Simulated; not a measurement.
# TaH, a composed functional: a self-consistent calculation at fixed positions

Program: an electronic-structure code (development build), plane waves with its own PAW datasets. The cell is a crystal's, with a point defect. It was generated, and needn't be a real material.

## Input

Lengths are in Å, energies in eV and positions fractional. Keys for the starting density, mixing and convergence are left out.

```yaml
crystal:
  lattice:
    - [-0.003508, 2.353217, 2.326207]
    - [2.321785, -0.007185, 2.329884]
    - [2.295527, 2.330637, 0.019072]
  atoms:
    - { symbol: Ta, position: [0.996402, 0.984492, 0.045651] }
    - { symbol: H, position: [0.255376, 0.281808, 0.240478] }
kpoints:
  mp_grid: { grid: [4, 4, 4], shift: [0, 0, 0] }
magnetization:
  spin_polarized: false
scf:
  occupations: { method: fermi_dirac }
hamiltonian:
  pseudopotentials: { kind: paw }
  xc:
    exchange: pbe
    correlation: pbe
    exx: { coeff: 0.187, omega: 0.255 }
basis:
  ecutwfc: 420
```

## Result

The hybrid ran on the mesh above. Its free energy and density were then corrected to a 7×7×7 mesh, by adding the change that a PBE run showed between the two meshes.

- Free energy: -9948.2728 eV per cell, -4974.1364 eV per atom (its zero depends on the PAW datasets)
- Valence electrons: 14
- k-points at the start of the run: 36
- Spin: not polarised

Electrons near each atom are the smooth valence density's integral over a sphere (radii in Å: Ta 1.40, H 0.66). The spheres may overlap, only waves up to 11 Å⁻¹ are summed, and the values aren't ionic charges.

| Atom | Electrons |
|---|---|
| Ta 1 | 10.93 |
| H 2 | 0.74 |

Long-wave Fourier components of the smooth valence density, as the integral over the cell of the density times exp(-iG·r), in electrons:

| h k l | d, Å | Re | Im |
|---|---|---|---|
| 0 1 0 | 2.699 | 5.43 | 0.02 |
| 1 0 0 | 2.693 | 5.55 | -0.42 |
| 1 1 1 | 2.688 | 5.58 | -0.39 |
| 0 0 1 | 2.658 | 5.31 | -2.09 |
| 1 0 1 | 2.345 | 3.86 | -1.21 |
| 1 1 0 | 2.318 | 3.91 | 0.67 |
| 0 1 1 | 2.310 | 3.82 | -0.76 |
| 1 -1 0 | 1.657 | 2.54 | -0.10 |
| 2 1 1 | 1.654 | 2.52 | -0.39 |
| 1 2 1 | 1.645 | 2.50 | -0.28 |
| 0 1 -1 | 1.643 | 2.34 | 0.72 |
| 1 1 2 | 1.635 | 2.28 | -0.99 |
| 1 0 -1 | 1.628 | 2.38 | 0.62 |
| 2 0 1 | 1.417 | 1.21 | -0.08 |

This state isn't known to be the ground state.
